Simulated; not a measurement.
# Ni4As4Se4, PBE +U: a self-consistent calculation at fixed positions

Program: an electronic-structure code (development build), plane waves with its own PAW datasets. The cell is a known structure type with other elements put in, at an estimated volume. It was generated, and needn't be a real material.

## Input

Lengths are in Å, energies in eV and positions fractional. Keys for the starting density, mixing and convergence are left out.

```yaml
crystal:
  lattice:
    - [5.895861, 0.0, 0.0]
    - [0.0, 5.895861, 0.0]
    - [0.0, 0.0, 5.895861]
  atoms:
    - { symbol: Ni, position: [0.9944, 0.9944, 0.9944] }
    - { symbol: Ni, position: [0.5056, 0.0056, 0.4944] }
    - { symbol: Ni, position: [0.4944, 0.5056, 0.0056] }
    - { symbol: Ni, position: [0.0056, 0.4944, 0.5056] }
    - { symbol: As, position: [0.6182, 0.6182, 0.6182] }
    - { symbol: As, position: [0.8818, 0.3818, 0.1182] }
    - { symbol: As, position: [0.1182, 0.8818, 0.3818] }
    - { symbol: As, position: [0.3818, 0.1182, 0.8818] }
    - { symbol: Se, position: [0.3849, 0.3849, 0.3849] }
    - { symbol: Se, position: [0.1151, 0.6151, 0.8849] }
    - { symbol: Se, position: [0.8849, 0.1151, 0.6151] }
    - { symbol: Se, position: [0.6151, 0.8849, 0.1151] }
kpoints:
  mp_grid: { grid: [3, 3, 3], shift: [0.5, 0.5, 0.5] }
magnetization:
  spin_polarized: false
scf:
  occupations: { method: fermi_dirac }
  lower_state_search: "off"
hamiltonian:
  pseudopotentials: { kind: paw }
  xc: pbe
  hubbard:
    projectors: all-electron-ortho-atomic
    sites: [{ species: Ni, l: d, u_eff: 3.77 }]
basis:
  ecutwfc: 420
```

## Result

- Free energy: -64655.9714 eV per cell, -5387.9976 eV per atom (its zero depends on the PAW datasets)
- Energy extrapolated to zero smearing: -64655.8353 eV per cell
- Valence electrons: 196
- k-points at the start of the run: 4
- Spin: not polarised

Electrons near each atom are the smooth valence density's integral over a sphere (radii in Å: Ni 1.38, As 1.40, Se 1.40). The spheres may overlap, only waves up to 11 Å⁻¹ are summed, and the values aren't ionic charges.

| Atom | Electrons |
|---|---|
| Ni 1 | 17.84 |
| Ni 2 | 17.84 |
| Ni 3 | 17.84 |
| Ni 4 | 17.84 |
| As 5 | 13.98 |
| As 6 | 13.98 |
| As 7 | 13.98 |
| As 8 | 13.98 |
| Se 9 | 15.10 |
| Se 10 | 15.10 |
| Se 11 | 15.10 |
| Se 12 | 15.10 |

Eigenvalues of the Hubbard occupation matrices (for one spin):

- Ni 1 3d: 0.78 0.78 0.96 0.96 0.96
- Ni 2 3d: 0.78 0.78 0.96 0.96 0.96
- Ni 3 3d: 0.78 0.78 0.96 0.96 0.96
- Ni 4 3d: 0.78 0.78 0.96 0.96 0.96

Long-wave Fourier components of the smooth valence density, as its integral over the cell times exp(-iG·r), in electrons:

| h k l | d, Å | Re | Im |
|---|---|---|---|
| 0 1 1 | 4.169 | 0.00 | 3.90 |
| 0 1 -1 | 4.169 | 0.00 | 3.90 |
| 1 0 1 | 4.169 | 0.00 | 3.90 |
| 1 0 -1 | 4.169 | 0.00 | -3.90 |
| 1 1 0 | 4.169 | 0.00 | 3.90 |
| 1 -1 0 | 4.169 | 0.00 | 3.90 |
| 1 1 1 | 3.404 | 20.8 | 0.19 |
| 1 1 -1 | 3.404 | 20.8 | -0.19 |
| 1 -1 1 | 3.404 | 20.8 | -0.19 |
| 1 -1 -1 | 3.404 | 20.8 | 0.19 |
| 0 0 2 | 2.948 | 62.8 | 0.00 |
| 0 2 0 | 2.948 | 62.8 | 0.00 |
| 2 0 0 | 2.948 | 62.8 | 0.00 |
| 0 1 2 | 2.637 | 0.00 | 0.78 |

This state isn't known to be the ground state.
